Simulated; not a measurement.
# NaCrSe2, a composed functional: a self-consistent calculation at fixed positions

Program: an electronic-structure code (development build), plane waves with its own PAW datasets. The cell is strained, with displaced atoms. It was generated, and needn't be a real material.

## Input

Lengths are in Å, energies in eV and positions fractional. Keys for the starting density, mixing and convergence are left out.

```yaml
crystal:
  lattice:
    - [1.875894, 3.246866, 0.003016]
    - [-1.862644, 3.239216, -0.003351]
    - [0.007089, -2.162377, 6.782281]
  atoms:
    - { symbol: Na, position: [0.468957, 0.482421, 0.506115], spin: 0.0 }
    - { symbol: Cr, position: [0.003175, 0.03286, 0.001742], spin: 3.0 }
    - { symbol: Se, position: [0.283491, 0.228393, 0.79467], spin: 0.0 }
    - { symbol: Se, position: [0.651156, 0.774641, 0.220624], spin: 0.0 }
kpoints:
  mp_grid: { grid: [6, 6, 3], shift: [0, 0, 0] }
magnetization:
  spin_polarized: true
scf:
  occupations: { method: fermi_dirac, width: 0.0868 }
hamiltonian:
  pseudopotentials: { kind: paw }
  xc:
    exchange: hjs_pbesol
    correlation: pbesol
    exx: { coeff: 0.316, omega: 0.214 }
basis:
  ecutwfc: 420
```

## Result

- Free energy: -15726.6133 eV per cell, -3931.6533 eV per atom (its zero depends on the PAW datasets)
- Energy extrapolated to zero smearing: -15726.6133 eV per cell
- Valence electrons: 55
- k-points at the start of the run: 56
- Spin: collinear
- Total spin moment of the cell: about 3.0 μB

Electrons near each atom are the smooth valence density's integral over a sphere (radii in Å: Na 1.40, Cr 1.40, Se 1.40). The spheres may overlap, only waves up to 11 Å⁻¹ are summed, and the values aren't ionic charges. The spin moments are the program's own, from other spheres that don't overlap.

| Atom | Electrons | Spin moment, μB |
|---|---|---|
| Na 1 | 8.32 | -0.01 |
| Cr 2 | 13.12 | 2.99 |
| Se 3 | 15.19 | -0.12 |
| Se 4 | 15.17 | -0.12 |

Long-wave Fourier components of the smooth valence density, as the integral over the cell of the density times exp(-iG·r), in electrons:

| h k l | d, Å | Re | Im |
|---|---|---|---|
| 0 0 1 | 6.782 | 11.2 | -0.16 |
| 0 0 2 | 3.391 | -4.04 | 1.27 |
| 1 0 0 | 3.206 | -6.05 | -3.40 |
| 1 1 -1 | 3.203 | 3.86 | -4.15 |
| 0 1 0 | 3.192 | 5.99 | -2.76 |
| 1 1 0 | 3.090 | -5.42 | -4.31 |
| 1 0 -1 | 3.089 | -5.20 | -4.06 |
| 0 1 -1 | 3.084 | -4.74 | -1.64 |
| 1 0 1 | 2.739 | 31.2 | 3.29 |
| 1 1 -2 | 2.735 | 33.7 | 6.34 |
| 0 1 1 | 2.725 | 35.1 | -2.60 |
| 1 1 1 | 2.536 | -7.15 | -5.00 |
| 0 1 -2 | 2.535 | -8.99 | -3.65 |
| 1 0 -2 | 2.533 | 1.41 | -1.95 |

This state isn't known to be the ground state.
